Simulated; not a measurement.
# Al6Ru2, PBE: a self-consistent calculation at fixed positions

Program: an electronic-structure code (development build), plane waves with its own PAW datasets. The cell is a known structure type with other elements put in, then strained and with its atoms displaced. It was generated, and needn't be a real material.

## Input

Lengths are in Å, energies in eV and positions fractional. Keys for the starting density, mixing and convergence are left out.

```yaml
crystal:
  lattice:
    - [4.013234, -0.096395, 0.0007]
    - [2.117923, -4.812618, 0.058702]
    - [-0.001242, 0.089736, -6.905737]
  atoms:
    - { symbol: Al, position: [0.351109, 0.27727, 0.961447] }
    - { symbol: Al, position: [0.607863, 0.697452, 0.472541] }
    - { symbol: Al, position: [0.624006, 0.756801, 0.029569] }
    - { symbol: Al, position: [0.33271, 0.285547, 0.545929] }
    - { symbol: Ru, position: [0.771107, 0.384938, 0.744161], spin: 2, spin_axis: [-0.09338, 0.98534, -0.1428] }
    - { symbol: Ru, position: [0.211523, 0.584327, 0.242618], spin: 2, spin_axis: [-0.61315, -0.31982, -0.72233] }
    - { symbol: Al, position: [0.056095, 0.866302, 0.731417] }
    - { symbol: Al, position: [0.965739, 0.13961, 0.250014] }
kpoints:
  mp_grid: { grid: [5, 4, 3], shift: [0.5, 0.5, 0.5] }
magnetization:
  noncollinear: true
  spin_orbit: false
scf:
  occupations: { method: fermi_dirac }
hamiltonian:
  pseudopotentials: { kind: paw }
  xc: pbe
basis:
  ecutwfc: 420
```

## Result

- Free energy: -14984.0814 eV per cell, -1873.0102 eV per atom (its zero depends on the PAW datasets)
- Energy extrapolated to zero smearing: -14984.0210 eV per cell
- Valence electrons: 50
- k-points at the start of the run: 30
- Spin: spinor wavefunctions, with every site's spin moment under 0.01 μB

Electrons near each atom are the smooth valence density's integral over a sphere (radii in Å: Al 1.40, Ru 1.40). The spheres may overlap, only waves up to 11 Å⁻¹ are summed, and the values aren't ionic charges.

| Atom | Electrons |
|---|---|
| Al 1 | 2.41 |
| Al 2 | 2.37 |
| Al 3 | 2.21 |
| Al 4 | 2.39 |
| Ru 5 | 15.49 |
| Ru 6 | 15.36 |
| Al 7 | 2.04 |
| Al 8 | 1.94 |

Long-wave Fourier components of the smooth valence density, as its integral over the cell times exp(-iG·r), in electrons:

| h k l | d, Å | Re | Im |
|---|---|---|---|
| 0 0 1 | 6.904 | -0.09 | 0.37 |
| 0 1 0 | 4.759 | -20.0 | -2.13 |
| 0 1 -1 | 3.966 | -13.0 | -0.81 |
| 0 1 1 | 3.873 | 13.4 | 1.80 |
| 1 1 0 | 3.760 | 8.79 | 1.09 |
| 1 0 0 | 3.634 | 3.44 | -0.26 |
| 0 0 2 | 3.452 | -20.3 | -2.14 |
| 1 1 -1 | 3.315 | -18.2 | -1.83 |
| 1 1 1 | 3.289 | 17.2 | 3.84 |
| 1 0 1 | 3.229 | -19.6 | -1.91 |
| 1 0 -1 | 3.203 | 19.4 | 0.40 |
| 0 1 -2 | 2.829 | 14.0 | 0.34 |
| 0 1 2 | 2.761 | 13.7 | 2.64 |
| 1 1 -2 | 2.555 | -7.72 | -0.50 |

This state isn't known to be the ground state.
